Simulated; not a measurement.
# LaBi2O4I, a composed functional: a self-consistent calculation at fixed positions

Program: an electronic-structure code (development build), plane waves with its own PAW datasets. The cell matches entry 1526533 of the Crystallography Open Database, at 1.030 times its volume per atom.

## Input

Lengths are in Å, energies in eV and positions fractional. Keys for the starting density, mixing and convergence are left out.

```yaml
crystal:
  lattice:
    - [4.041195, 0.0, 0.0]
    - [0.0, 4.041195, 0.0]
    - [0.0, 0.0, 9.753005]
  atoms:
    - { symbol: La, position: [0.0, 0.0, 0.0] }
    - { symbol: Bi, position: [0.5, 0.5, 0.7344] }
    - { symbol: Bi, position: [0.5, 0.5, 0.2656] }
    - { symbol: O, position: [0.5, 0.0, 0.847] }
    - { symbol: O, position: [0.0, 0.5, 0.847] }
    - { symbol: O, position: [0.5, 0.0, 0.153] }
    - { symbol: O, position: [0.0, 0.5, 0.153] }
    - { symbol: I, position: [0.0, 0.0, 0.5] }
kpoints:
  mp_grid: { grid: [5, 5, 2], shift: [0.5, 0.5, 0.5] }
magnetization:
  spin_polarized: false
scf:
  occupations: { method: cold, width: 0.1733 }
  lower_state_search: "off"
hamiltonian:
  pseudopotentials: { kind: paw }
  xc: { exchange: r2scan, correlation: pbesol }
basis:
  ecutwfc: 500
```

## Result

- Free energy: -40950.3814 eV per cell, -5118.7977 eV per atom (its zero depends on the PAW datasets)
- Energy extrapolated to zero smearing: -40950.3814 eV per cell
- Valence electrons: 82
- k-points at the start of the run: 6
- Spin: not polarised

Electrons near each atom are the smooth valence density's integral over a sphere (radii in Å: La 1.40, Bi 1.40, O 0.95, I 1.40). The spheres may overlap, only waves up to 11 Å⁻¹ are summed, and the values aren't ionic charges.

| Atom | Electrons |
|---|---|
| La 1 | 8.17 |
| Bi 2 | 12.56 |
| Bi 3 | 12.56 |
| O 4 | 5.70 |
| O 5 | 5.70 |
| O 6 | 5.70 |
| O 7 | 5.70 |
| I 8 | 15.13 |

Long-wave Fourier components of the smooth valence density, as its integral over the cell times exp(-iG·r), in electrons:

| h k l | d, Å | Re | Im |
|---|---|---|---|
| 0 0 1 | 9.753 | 4.47 | 0.00 |
| 0 0 2 | 4.877 | -8.75 | 0.00 |
| 0 1 0 | 4.041 | -1.35 | 0.00 |
| 1 0 0 | 4.041 | -1.35 | 0.00 |
| 0 1 1 | 3.733 | -4.43 | 0.00 |
| 0 1 -1 | 3.733 | -4.43 | 0.00 |
| 1 0 1 | 3.733 | -4.43 | 0.00 |
| 1 0 -1 | 3.733 | -4.43 | 0.00 |
| 0 0 3 | 3.251 | -19.8 | 0.00 |
| 0 1 2 | 3.112 | 30.6 | 0.00 |
| 0 1 -2 | 3.112 | 30.6 | 0.00 |
| 1 0 2 | 3.112 | 30.6 | 0.00 |
| 1 0 -2 | 3.112 | 30.6 | 0.00 |
| 1 1 0 | 2.858 | 10.5 | 0.00 |

This state isn't known to be the ground state.
